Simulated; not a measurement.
# RhTe2, PBEsol: a self-consistent calculation at fixed positions

Program: an electronic-structure code (development build), plane waves with its own PAW datasets. The cell is a known structure type with other elements put in, at an estimated volume. It was generated, and needn't be a real material.

## Input

Lengths are in Å, energies in eV and positions fractional. Keys for the starting density, mixing and convergence are left out.

```yaml
crystal:
  lattice:
    - [1.997361, 3.45953, 0.0]
    - [-1.997361, 3.45953, 0.0]
    - [0.0, 0.0, 5.075716]
  atoms:
    - { symbol: Rh, position: [0.0, 0.0, 0.0] }
    - { symbol: Te, position: [0.3333, 0.3334, 0.25] }
    - { symbol: Te, position: [0.6667, 0.6666, 0.75] }
kpoints:
  mp_grid: { grid: [5, 5, 4], shift: [0.0, 0.0, 0.5] }
magnetization:
  spin_polarized: false
scf:
  occupations: { method: fermi_dirac }
  lower_state_search: "off"
hamiltonian:
  pseudopotentials: { kind: paw }
  xc: pbesol
basis:
  ecutwfc: 420
```

## Result

- Free energy: -20142.9703 eV per cell, -6714.3234 eV per atom (its zero depends on the PAW datasets)
- Energy extrapolated to zero smearing: -20142.9442 eV per cell
- Valence electrons: 49
- k-points at the start of the run: 30
- Spin: not polarised

Electrons near each atom are the smooth valence density's integral over a sphere (radii in Å: Rh 1.40, Te 1.40). The spheres may overlap, only waves up to 11 Å⁻¹ are summed, and the values aren't ionic charges.

| Atom | Electrons |
|---|---|
| Rh 1 | 16.50 |
| Te 2 | 14.14 |
| Te 3 | 14.14 |

Long-wave Fourier components of the smooth valence density, as its integral over the cell times exp(-iG·r), in electrons:

| h k l | d, Å | Re | Im |
|---|---|---|---|
| 0 0 1 | 5.076 | 14.3 | 0.00 |
| 0 1 0 | 3.459 | 1.49 | 0.00 |
| 1 0 0 | 3.459 | 1.50 | 0.00 |
| 1 1 0 | 3.459 | 1.50 | 0.00 |
| 0 1 1 | 2.859 | -5.24 | 0.00 |
| 0 1 -1 | 2.859 | 25.7 | 0.00 |
| 1 0 1 | 2.859 | -5.24 | 0.00 |
| 1 0 -1 | 2.859 | 25.7 | 0.00 |
| 1 1 1 | 2.859 | 25.7 | 0.00 |
| 1 1 -1 | 2.859 | -5.24 | 0.00 |
| 0 0 2 | 2.538 | -6.82 | 0.00 |
| 0 1 2 | 2.046 | 13.1 | 0.00 |
| 0 1 -2 | 2.046 | 13.0 | 0.00 |
| 1 0 2 | 2.046 | 13.1 | 0.00 |

This state isn't known to be the ground state.
